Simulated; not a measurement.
# F6SnCu, PBEsol: a self-consistent calculation at fixed positions

Program: an electronic-structure code (development build), plane waves with its own PAW datasets. The cell matches entry 8103869 of the Crystallography Open Database, at 1.035 times its volume per atom.

## Input

Lengths are in Å, energies in eV and positions fractional. Keys for the starting density, mixing and convergence are left out.

```yaml
crystal:
  lattice:
    - [3.042272, 1.52363, 4.318723]
    - [-2.290578, 4.628541, 0.0]
    - [-2.524667, 1.52363, 4.318723]
  atoms:
    - { symbol: F, position: [0.748, 0.247, 0.123] }
    - { symbol: F, position: [0.252, 0.753, 0.877] }
    - { symbol: F, position: [0.737, 0.61, 0.529] }
    - { symbol: F, position: [0.263, 0.39, 0.471] }
    - { symbol: Sn, position: [0.5, 0.5, 0.0] }
    - { symbol: Cu, position: [0.0, 0.0, 0.0] }
    - { symbol: F, position: [0.25, 0.133, 0.114] }
    - { symbol: F, position: [0.75, 0.867, 0.886] }
kpoints:
  mp_grid: { grid: [4, 4, 5], shift: [0.5, 0.5, 0.5] }
magnetization:
  spin_polarized: true
  magnetic_field: -55.82
scf:
  occupations: { method: fermi_dirac }
hamiltonian:
  pseudopotentials: { kind: paw }
  xc: pbesol
basis:
  ecutwfc: 420
```

## Result

- Free energy: -17341.0566 eV per cell, -2167.6321 eV per atom (its zero depends on the PAW datasets)
- Energy extrapolated to zero smearing: -17341.0174 eV per cell
- Valence electrons: 75
- k-points at the start of the run: 40
- Spin: collinear
- Total spin moment of the cell: about -1.0 μB

Electrons near each atom are the smooth valence density's integral over a sphere (radii in Å: F 0.96, Sn 1.40, Cu 1.40). The spheres may overlap, only waves up to 11 Å⁻¹ are summed, and the values aren't ionic charges. The spin moments are the program's own, from other spheres that don't overlap.

| Atom | Electrons | Spin moment, μB |
|---|---|---|
| F 1 | 6.72 | -0.05 |
| F 2 | 6.72 | -0.05 |
| F 3 | 6.71 | -0.02 |
| F 4 | 6.71 | -0.02 |
| Sn 5 | 12.88 | 0.00 |
| Cu 6 | 18.58 | -0.75 |
| F 7 | 6.71 | -0.05 |
| F 8 | 6.71 | -0.05 |

Long-wave Fourier components of the smooth valence density, as its integral over the cell times exp(-iG·r), in electrons:

| h k l | d, Å | Re | Im |
|---|---|---|---|
| 1 0 0 | 4.683 | 4.84 | 0.00 |
| 0 1 0 | 4.365 | 5.07 | 0.00 |
| 1 0 1 | 4.319 | 5.26 | 0.00 |
| 0 1 1 | 4.260 | 5.87 | 0.00 |
| 0 0 1 | 3.919 | 31.1 | 0.00 |
| 1 1 1 | 3.758 | 30.2 | 0.00 |
| 1 -1 0 | 3.756 | 30.1 | 0.00 |
| 1 1 0 | 2.825 | 18.2 | 0.00 |
| 1 -1 -1 | 2.767 | 15.7 | 0.00 |
| 2 0 1 | 2.739 | 16.2 | 0.00 |
| 1 -1 1 | 2.659 | 9.18 | 0.00 |
| 1 1 2 | 2.612 | 5.17 | 0.00 |
| 0 2 1 | 2.581 | 5.79 | 0.00 |
| 1 0 -1 | 2.441 | 8.31 | 0.00 |

This state isn't known to be the ground state.
